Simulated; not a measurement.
# Zr6Mo12, PBE: a self-consistent calculation at fixed positions

Program: an electronic-structure code (development build), plane waves with its own PAW datasets. The cell is a slab in vacuum. It was generated, and needn't be a real material.

## Input

Lengths are in Å, energies in eV and positions fractional. Keys for the starting density, mixing and convergence are left out.

```yaml
crystal:
  lattice:
    - [5.565434, 0.0, 0.0]
    - [-0.0167, 5.486946, 0.0]
    - [0.0, 0.0, 19.186963]
  atoms:
    - { symbol: Zr, position: [0.556867, 0.426664, 0.17149] }
    - { symbol: Zr, position: [0.039393, 0.873147, 0.372447] }
    - { symbol: Zr, position: [0.557369, 0.35743, 0.572887] }
    - { symbol: Zr, position: [0.08144, 0.425346, 0.076006] }
    - { symbol: Zr, position: [0.57331, 0.913133, 0.273625] }
    - { symbol: Zr, position: [0.03327, 0.374292, 0.473368] }
    - { symbol: Mo, position: [0.540766, 0.674537, 0.018389] }
    - { symbol: Mo, position: [0.080566, 0.162064, 0.228663] }
    - { symbol: Mo, position: [0.543434, 0.637274, 0.419134] }
    - { symbol: Mo, position: [0.543294, 0.199716, 0.021769] }
    - { symbol: Mo, position: [0.02337, 0.67271, 0.22152] }
    - { symbol: Mo, position: [0.558602, 0.110782, 0.427595] }
    - { symbol: Mo, position: [0.80702, 0.92746, 0.121491] }
    - { symbol: Mo, position: [0.32567, 0.3951, 0.319991] }
    - { symbol: Mo, position: [0.80244, 0.864168, 0.518655] }
    - { symbol: Mo, position: [0.323247, 0.905165, 0.125389] }
    - { symbol: Mo, position: [0.803736, 0.391713, 0.322863] }
    - { symbol: Mo, position: [0.293505, 0.875121, 0.523073] }
kpoints:
  mp_grid: { grid: [3, 4, 1], shift: [0.5, 0.0, 0.0] }
magnetization:
  spin_polarized: false
scf:
  occupations: { method: fermi_dirac }
  lower_state_search: "off"
hamiltonian:
  pseudopotentials: { kind: paw }
  xc: pbe
basis:
  ecutwfc: 420
```

## Result

- Free energy: -84565.0722 eV per cell, -4698.0596 eV per atom (its zero depends on the PAW datasets)
- Energy extrapolated to zero smearing: -84564.7005 eV per cell
- Valence electrons: 240
- k-points at the start of the run: 7
- Spin: not polarised

Electrons near each atom are the smooth valence density's integral over a sphere (radii in Å: Zr 1.40, Mo 1.40). The spheres may overlap, only waves up to 11 Å⁻¹ are summed, and the values aren't ionic charges.

| Atom | Electrons |
|---|---|
| Zr 1 | 9.89 |
| Zr 2 | 9.90 |
| Zr 3 | 9.82 |
| Zr 4 | 9.83 |
| Zr 5 | 9.93 |
| Zr 6 | 9.85 |
| Mo 7 | 12.51 |
| Mo 8 | 12.72 |
| Mo 9 | 12.75 |
| Mo 10 | 12.50 |
| Mo 11 | 12.68 |
| Mo 12 | 12.71 |
| Mo 13 | 12.58 |
| Mo 14 | 12.72 |
| Mo 15 | 12.59 |
| Mo 16 | 12.62 |
| Mo 17 | 12.71 |
| Mo 18 | 12.51 |

Long-wave Fourier components of the smooth valence density, as its integral over the cell times exp(-iG·r), in electrons:

| h k l | d, Å | Re | Im |
|---|---|---|---|
| 0 0 1 | 19.187 | -28.4 | -117 |
| 0 0 2 | 9.594 | 31.5 | -14.7 |
| 0 0 3 | 6.396 | -14.7 | -16.2 |
| 1 0 0 | 5.565 | -23.9 | 8.81 |
| 0 1 0 | 5.487 | 3.36 | 4.43 |
| 1 0 1 | 5.345 | -3.81 | -9.37 |
| 1 0 -1 | 5.345 | -2.65 | 1.56 |
| 0 1 1 | 5.276 | -2.15 | -0.62 |
| 0 1 -1 | 5.276 | -2.22 | -2.33 |
| 1 0 2 | 4.814 | -34.2 | 7.03 |
| 1 0 -2 | 4.814 | -26.4 | 10.5 |
| 0 0 4 | 4.797 | 18.3 | -19.5 |
| 0 1 2 | 4.763 | 14.7 | -2.82 |
| 0 1 -2 | 4.763 | 0.65 | 19.9 |

This state isn't known to be the ground state.
